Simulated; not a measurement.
# In4Sr2As4, a composed functional: a self-consistent calculation at fixed positions

Program: an electronic-structure code (development build), plane waves with its own PAW datasets. The cell is a slab in vacuum. It was generated, and needn't be a real material.

## Input

Lengths are in Å, energies in eV and positions fractional. Keys for the starting density, mixing and convergence are left out.

```yaml
crystal:
  lattice:
    - [4.208895, 0.0, 0.0]
    - [-1.655203, -18.905792, 0.0]
    - [0.0, 0.0, 10.942123]
  atoms:
    - { symbol: In, position: [0.631979, 0.138944, 0.231006] }
    - { symbol: In, position: [0.868619, 0.65403, 0.158978] }
    - { symbol: In, position: [0.660073, 0.302924, 0.255245] }
    - { symbol: In, position: [0.97058, 0.801345, 0.207674] }
    - { symbol: Sr, position: [0.074443, 0.992468, 0.074816] }
    - { symbol: Sr, position: [0.313625, 0.47465, 0.21261] }
    - { symbol: As, position: [0.381259, 0.612427, 0.027585] }
    - { symbol: As, position: [0.093142, 0.085951, 0.301816] }
    - { symbol: As, position: [0.504229, 0.884329, 0.135715] }
    - { symbol: As, position: [0.79063, 0.386399, 0.070408] }
kpoints:
  mp_grid: { grid: [4, 1, 1], shift: [0.5, 0.5, 0.0] }
magnetization:
  spin_polarized: false
scf:
  occupations: { method: gaussian, width: 0.0198 }
  lower_state_search: "off"
hamiltonian:
  pseudopotentials: { kind: paw }
  xc:
    exchange: { pbe: { weight: 1.0, kappa: 0.728, mu: 0.1902 } }
    correlation: { pbe: { weight: 1.0, beta: 0.0644 } }
basis:
  ecutwfc: 420
```

## Result

- Free energy: -48707.8640 eV per cell, -4870.7864 eV per atom (its zero depends on the PAW datasets)
- Energy extrapolated to zero smearing: -48707.8632 eV per cell
- Valence electrons: 132
- k-points at the start of the run: 2
- Spin: not polarised

Electrons near each atom are the smooth valence density's integral over a sphere (radii in Å: In 1.40, Sr 1.40, As 1.40). The spheres may overlap, only waves up to 11 Å⁻¹ are summed, and the values aren't ionic charges.

| Atom | Electrons |
|---|---|
| In 1 | 11.56 |
| In 2 | 11.44 |
| In 3 | 11.36 |
| In 4 | 11.36 |
| Sr 5 | 8.04 |
| Sr 6 | 8.01 |
| As 7 | 13.85 |
| As 8 | 14.10 |
| As 9 | 13.99 |
| As 10 | 13.87 |

Long-wave Fourier components of the smooth valence density, as the integral over the cell of the density times exp(-iG·r), in electrons:

| h k l | d, Å | Re | Im |
|---|---|---|---|
| 0 1 0 | 18.906 | 2.22 | 1.89 |
| 0 0 1 | 10.942 | 53.8 | -93.5 |
| 0 1 1 | 9.470 | -18.2 | 6.50 |
| 0 1 -1 | 9.470 | -8.96 | 27.8 |
| 0 2 0 | 9.453 | 4.20 | -2.96 |
| 0 2 1 | 7.153 | 6.24 | 11.2 |
| 0 2 -1 | 7.153 | 8.86 | 4.55 |
| 0 3 0 | 6.302 | 8.23 | -7.79 |
| 0 0 2 | 5.471 | -28.7 | -46.6 |
| 0 3 1 | 5.461 | 1.99 | 16.3 |
| 0 3 -1 | 5.461 | 28.3 | 6.67 |
| 0 1 2 | 5.255 | 1.68 | 21.1 |
| 0 1 -2 | 5.255 | -39.0 | 6.07 |
| 0 2 2 | 4.735 | 32.1 | 2.55 |

This state isn't known to be the ground state.
